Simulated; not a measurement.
# O4I2TlBiBa2, PBE: a self-consistent calculation at fixed positions

Program: an electronic-structure code (development build), plane waves with its own PAW datasets. The cell is a crystal's, with a point defect. It was generated, and needn't be a real material.

## Input

Lengths are in Å, energies in eV and positions fractional. Keys for the starting density, mixing and convergence are left out.

```yaml
crystal:
  lattice:
    - [6.047348, 0.028606, 0.042447]
    - [2.990519, -7.037109, 0.087999]
    - [-0.040847, 0.055442, -5.851587]
  atoms:
    - { symbol: O, position: [0.265642, 0.997963, 0.00903] }
    - { symbol: O, position: [0.758281, 0.994619, 0.510037] }
    - { symbol: O, position: [0.733479, 0.98698, 0.982993] }
    - { symbol: O, position: [0.248283, 0.997204, 0.483647] }
    - { symbol: I, position: [0.758476, 0.48027, 0.760338] }
    - { symbol: I, position: [0.26576, 0.492804, 0.259156] }
    - { symbol: Tl, position: [0.072648, 0.857532, 0.730186] }
    - { symbol: Bi, position: [0.906164, 0.14791, 0.252501] }
    - { symbol: Ba, position: [0.404995, 0.206447, 0.754176] }
    - { symbol: Ba, position: [0.600429, 0.793229, 0.247306] }
kpoints:
  mp_grid: { grid: [3, 3, 3], shift: [0.0, 0.0, 0.5] }
magnetization:
  spin_polarized: false
scf:
  occupations: { method: fermi_dirac }
  lower_state_search: "off"
hamiltonian:
  pseudopotentials: { kind: paw }
  xc: pbe
basis:
  ecutwfc: 420
```

## Result

- Free energy: -53040.1145 eV per cell, -5304.0114 eV per atom (its zero depends on the PAW datasets)
- Energy extrapolated to zero smearing: -53040.1029 eV per cell
- Valence electrons: 106
- k-points at the start of the run: 14
- Spin: not polarised

Electrons near each atom are the smooth valence density's integral over a sphere (radii in Å: O 0.95, I 1.40, Tl 1.40, Bi 1.40, Ba 1.40). The spheres may overlap, only waves up to 11 Å⁻¹ are summed, and the values aren't ionic charges.

| Atom | Electrons |
|---|---|
| O 1 | 5.53 |
| O 2 | 5.60 |
| O 3 | 5.55 |
| O 4 | 5.56 |
| I 5 | 15.13 |
| I 6 | 15.12 |
| Tl 7 | 11.13 |
| Bi 8 | 12.56 |
| Ba 9 | 7.45 |
| Ba 10 | 7.46 |

Long-wave Fourier components of the smooth valence density, as its integral over the cell times exp(-iG·r), in electrons:

| h k l | d, Å | Re | Im |
|---|---|---|---|
| 0 1 0 | 7.050 | 11.8 | -3.28 |
| 0 0 1 | 5.850 | -1.05 | -1.55 |
| 1 0 0 | 5.577 | 6.32 | 2.27 |
| 1 1 0 | 5.538 | 10.3 | 0.49 |
| 0 1 -1 | 4.545 | 2.54 | -0.26 |
| 0 1 1 | 4.461 | -4.25 | -1.04 |
| 1 1 -1 | 4.064 | -12.4 | -0.70 |
| 1 0 -1 | 4.048 | 8.56 | 0.59 |
| 1 0 1 | 4.026 | -13.6 | 3.17 |
| 1 1 1 | 3.982 | 6.56 | -3.30 |
| 1 -1 0 | 3.728 | 4.87 | 1.36 |
| 1 2 0 | 3.694 | 4.59 | -1.43 |
| 0 2 0 | 3.525 | 30.2 | 4.45 |
| 1 2 -1 | 3.157 | 42.3 | 3.08 |

This state isn't known to be the ground state.
